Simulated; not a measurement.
# Au4Pb2P4, PBE: a self-consistent calculation at fixed positions

Program: an electronic-structure code (development build), plane waves with its own PAW datasets. The cell is a crystal's, with a point defect. It was generated, and needn't be a real material.

## Input

Lengths are in Å, energies in eV and positions fractional. Keys for the starting density, mixing and convergence are left out.

```yaml
crystal:
  lattice:
    - [3.281715, -0.009146, 0.000583]
    - [1.656925, -5.668162, 0.025523]
    - [-0.00202, 0.049784, -11.224045]
  atoms:
    - { symbol: Au, position: [0.249828, 0.539361, 0.748602] }
    - { symbol: Au, position: [0.785492, 0.453832, 0.255732] }
    - { symbol: Au, position: [0.988746, 0.01033, 0.002516] }
    - { symbol: Pb, position: [0.953158, 0.004629, 0.48885] }
    - { symbol: Pb, position: [0.452838, 0.048026, 0.747881] }
    - { symbol: Au, position: [0.572239, 0.940532, 0.262577] }
    - { symbol: P, position: [0.218447, 0.589577, 0.963554] }
    - { symbol: P, position: [0.779841, 0.409099, 0.454381] }
    - { symbol: P, position: [0.770506, 0.418904, 0.049648] }
    - { symbol: P, position: [0.242828, 0.607397, 0.532978] }
kpoints:
  mp_grid: { grid: [6, 3, 2], shift: [0.0, 0.5, 0.0] }
magnetization:
  spin_polarized: false
scf:
  occupations: { method: fermi_dirac }
  lower_state_search: "off"
hamiltonian:
  pseudopotentials: { kind: paw }
  xc: pbe
basis:
  ecutwfc: 420
```

## Result

- Free energy: -79430.5457 eV per cell, -7943.0546 eV per atom (its zero depends on the PAW datasets)
- Energy extrapolated to zero smearing: -79430.4957 eV per cell
- Valence electrons: 124
- k-points at the start of the run: 20
- Spin: not polarised

Electrons near each atom are the smooth valence density's integral over a sphere (radii in Å: Au 1.40, Pb 1.40, P 1.39). The spheres may overlap, only waves up to 11 Å⁻¹ are summed, and the values aren't ionic charges.

| Atom | Electrons |
|---|---|
| Au 1 | 17.89 |
| Au 2 | 18.02 |
| Au 3 | 17.86 |
| Pb 4 | 12.37 |
| Pb 5 | 11.99 |
| Au 6 | 17.68 |
| P 7 | 5.03 |
| P 8 | 5.32 |
| P 9 | 5.15 |
| P 10 | 5.13 |

Long-wave Fourier components of the smooth valence density, as its integral over the cell times exp(-iG·r), in electrons:

| h k l | d, Å | Re | Im |
|---|---|---|---|
| 0 0 1 | 11.224 | 2.58 | -6.94 |
| 0 1 0 | 5.663 | 9.98 | 1.03 |
| 0 0 2 | 5.612 | -19.9 | 4.24 |
| 0 1 -1 | 5.074 | 5.39 | 3.91 |
| 0 1 1 | 5.038 | 2.80 | -6.18 |
| 0 1 -2 | 4.004 | 21.4 | -4.40 |
| 0 1 2 | 3.969 | 20.5 | -0.45 |
| 0 0 3 | 3.741 | 10.1 | 0.87 |
| 1 1 0 | 3.157 | 6.90 | 2.61 |
| 1 0 0 | 3.147 | 4.98 | 5.92 |
| 0 1 -3 | 3.134 | 9.07 | -2.23 |
| 0 1 3 | 3.109 | 2.88 | 2.30 |
| 1 1 -1 | 3.041 | 29.0 | -7.04 |
| 1 1 1 | 3.037 | -18.7 | 4.17 |

This state isn't known to be the ground state.
